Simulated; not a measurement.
# Li2Cu2V2O8, a composed functional: a self-consistent calculation at fixed positions

Program: an electronic-structure code (development build), plane waves with its own PAW datasets. The cell matches entry 1000251 of the Crystallography Open Database, at 1.027 times its volume per atom.

## Input

Lengths are in Å, energies in eV and positions fractional. Keys for the starting density, mixing and convergence are left out.

```yaml
crystal:
  lattice:
    - [0.0, 5.860662, 0.0]
    - [5.712354, 0.0, 0.0]
    - [2.856177, 2.930331, -4.417944]
  atoms:
    - { symbol: Li, position: [0.0, 0.0, 0.5] }
    - { symbol: Li, position: [0.0, 0.5, 0.5] }
    - { symbol: Cu, position: [0.0, 0.0, 0.0] }
    - { symbol: Cu, position: [0.5, 0.0, 0.0] }
    - { symbol: V, position: [0.636, 0.386, 0.228] }
    - { symbol: V, position: [0.364, 0.614, 0.772] }
    - { symbol: O, position: [0.2912, 0.2748, 0.4504] }
    - { symbol: O, position: [0.7584, 0.2748, 0.4504] }
    - { symbol: O, position: [0.7088, 0.7252, 0.5496] }
    - { symbol: O, position: [0.2416, 0.7252, 0.5496] }
    - { symbol: O, position: [0.2493, 0.2345, 0.0014] }
    - { symbol: O, position: [0.2493, 0.7641, 0.0014] }
    - { symbol: O, position: [0.7507, 0.2359, 0.9986] }
    - { symbol: O, position: [0.7507, 0.7655, 0.9986] }
kpoints:
  mp_grid: { grid: [4, 4, 4], shift: [0.0, 0.0, 0.0] }
magnetization:
  spin_polarized: false
scf:
  occupations: { method: fermi_dirac, width: 0.0681 }
  lower_state_search: "off"
hamiltonian:
  pseudopotentials: { kind: paw }
  xc: { exchange: slater, correlation: pbe }
basis:
  ecutwfc: 420
```

## Result

- Free energy: -23501.9702 eV per cell, -1678.7122 eV per atom (its zero depends on the PAW datasets)
- Energy extrapolated to zero smearing: -23501.9046 eV per cell
- Valence electrons: 118
- k-points at the start of the run: 18
- Spin: not polarised

Electrons near each atom are the smooth valence density's integral over a sphere (radii in Å: Li 1.40, Cu 1.40, V 1.40, O 0.95). The spheres may overlap, only waves up to 11 Å⁻¹ are summed, and the values aren't ionic charges.

| Atom | Electrons |
|---|---|
| Li 1 | 3.14 |
| Li 2 | 3.14 |
| Cu 3 | 18.89 |
| Cu 4 | 18.89 |
| V 5 | 14.37 |
| V 6 | 14.37 |
| O 7 | 5.61 |
| O 8 | 5.61 |
| O 9 | 5.61 |
| O 10 | 5.61 |
| O 11 | 5.62 |
| O 12 | 5.62 |
| O 13 | 5.62 |
| O 14 | 5.62 |

Long-wave Fourier components of the smooth valence density, as its integral over the cell times exp(-iG·r), in electrons:

| h k l | d, Å | Re | Im |
|---|---|---|---|
| 1 0 0 | 4.884 | -11.3 | 0.00 |
| 1 0 1 | 4.884 | 11.3 | 0.00 |
| 0 1 0 | 4.797 | 16.4 | 0.00 |
| 0 1 1 | 4.797 | 16.4 | 0.00 |
| 0 0 1 | 4.418 | 32.0 | 0.00 |
| 1 1 0 | 3.002 | 16.7 | 0.00 |
| 1 1 2 | 3.002 | -16.7 | 0.00 |
| 1 -1 1 | 3.002 | -16.7 | 0.00 |
| 1 -1 -1 | 3.002 | 16.7 | 0.00 |
| 2 0 1 | 2.930 | 8.59 | 0.00 |
| 0 2 1 | 2.856 | 40.7 | 0.00 |
| 1 0 2 | 2.632 | 14.1 | 0.00 |
| 1 0 -1 | 2.632 | -14.1 | 0.00 |
| 0 1 2 | 2.618 | 43.8 | 0.00 |

This state isn't known to be the ground state.
